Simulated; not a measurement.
# H2, Hartree-Fock: a self-consistent calculation at fixed positions

Program: an electronic-structure code (development build), plane waves with its own PAW datasets. The system is an isolated atom, molecule or cluster in a periodic box.

## Input

Lengths are in Å, energies in eV and positions fractional. Keys for the starting density, mixing and convergence are left out.

```yaml
crystal:
  lattice:
    - [11.39083, 0.0, 0.0]
    - [0.0, 10.452975, 0.0]
    - [0.0, 0.0, 10.561932]
  atoms:
    - { symbol: H, position: [0.478515419, 0.498167596, 0.496750046], spin: 4.0 }
    - { symbol: H, position: [0.521484581, 0.501832404, 0.503249954] }
kpoints:
  mp_grid: { grid: [1, 1, 1], shift: [0, 0, 0] }
magnetization:
  spin_polarized: true
scf:
  occupations: { method: gaussian, width: 0.1853 }
hamiltonian:
  pseudopotentials: { kind: paw }
  xc: hf
basis:
  ecutwfc: 420
```

## Result

- Free energy: -28.8857 eV per cell, -14.4428 eV per atom (its zero depends on the PAW datasets)
- Valence electrons: 2
- k-points at the start of the run: 1
- Spin: collinear, with every site's spin moment under 0.01 μB

Electrons near each atom are the smooth valence density's integral over a sphere (radii in Å: H 0.66). The spheres may overlap, only waves up to 11 Å⁻¹ are summed, and the values aren't ionic charges.

| Atom | Electrons |
|---|---|
| H 1 | 1.08 |
| H 2 | 1.08 |

Long-wave Fourier components of the smooth valence density, as its integral over the cell times exp(-iG·r), in electrons:

| h k l | d, Å | Re | Im |
|---|---|---|---|
| 1 0 0 | 11.391 | -1.94 | 0.00 |
| 0 0 1 | 10.562 | -1.94 | 0.00 |
| 0 1 0 | 10.453 | -1.94 | 0.00 |
| 1 0 1 | 7.745 | 1.88 | 0.00 |
| 1 0 -1 | 7.745 | 1.88 | 0.00 |
| 1 1 0 | 7.702 | 1.88 | 0.00 |
| 1 -1 0 | 7.702 | 1.88 | 0.00 |
| 0 1 1 | 7.430 | 1.88 | 0.00 |
| 0 1 -1 | 7.430 | 1.88 | 0.00 |
| 1 1 1 | 6.223 | -1.82 | 0.00 |
| 1 1 -1 | 6.223 | -1.83 | 0.00 |
| 1 -1 1 | 6.223 | -1.82 | 0.00 |
| 1 -1 -1 | 6.223 | -1.83 | 0.00 |
| 2 0 0 | 5.695 | 1.77 | 0.00 |

This state isn't known to be the ground state.
